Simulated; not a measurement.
# InO2, a composed functional: a self-consistent calculation at fixed positions

Program: an electronic-structure code (development build), plane waves with its own PAW datasets. The system is an isolated atom, molecule or cluster in a periodic box.

## Input

Lengths are in Å, energies in eV and positions fractional. Keys for the starting density, mixing and convergence are left out.

```yaml
crystal:
  lattice:
    - [13.149157, 0.0, 0.0]
    - [0.0, 12.225068, 0.0]
    - [0.0, 0.0, 11.873944]
  atoms:
    - { symbol: In, position: [0.499864891, 0.501916277, 0.501254418] }
    - { symbol: O, position: [0.601187095, 0.428959045, 0.44164381] }
    - { symbol: O, position: [0.398812905, 0.571040955, 0.55835619] }
kpoints:
  mp_grid: { grid: [1, 1, 1], shift: [0.0, 0.0, 0.0] }
magnetization:
  spin_polarized: true
scf:
  occupations: { method: fermi_dirac }
hamiltonian:
  pseudopotentials: { kind: paw }
  xc: { exchange: r2scan, correlation: pbe }
basis:
  ecutwfc: 500
```

## Result

- Free energy: -6741.3016 eV per cell, -2247.1005 eV per atom (its zero depends on the PAW datasets)
- Energy extrapolated to zero smearing: -6741.2969 eV per cell
- Valence electrons: 25
- k-points at the start of the run: 1
- Spin: collinear
- Total spin moment of the cell: about 1.0 μB

Electrons near each atom are the smooth valence density's integral over a sphere (radii in Å: In 1.40, O 0.95). The spheres may overlap, only waves up to 11 Å⁻¹ are summed, and the values aren't ionic charges. The spin moments are the program's own, from other spheres that don't overlap.

| Atom | Electrons | Spin moment, μB |
|---|---|---|
| In 1 | 12.63 | 0.03 |
| O 2 | 5.59 | 0.47 |
| O 3 | 5.65 | 0.38 |

Long-wave Fourier components of the smooth valence density, as its integral over the cell times exp(-iG·r), in electrons:

| h k l | d, Å | Re | Im |
|---|---|---|---|
| 1 0 0 | 13.149 | -21.9 | -0.03 |
| 0 1 0 | 12.225 | -23.1 | 0.16 |
| 0 0 1 | 11.874 | -23.4 | 0.11 |
| 1 1 0 | 8.953 | 23.5 | -0.12 |
| 1 -1 0 | 8.953 | 17.1 | 0.18 |
| 1 0 1 | 8.813 | 23.3 | -0.07 |
| 1 0 -1 | 8.813 | 17.9 | 0.13 |
| 0 1 1 | 8.518 | 19.7 | -0.25 |
| 0 1 -1 | 8.518 | 23.6 | -0.05 |
| 1 1 1 | 7.149 | -22.9 | 0.21 |
| 1 1 -1 | 7.149 | -21.2 | 0.02 |
| 1 -1 1 | 7.149 | -20.1 | -0.08 |
| 1 -1 -1 | 7.149 | -12.3 | -0.27 |
| 2 0 0 | 6.575 | 14.2 | 0.05 |

This state isn't known to be the ground state.
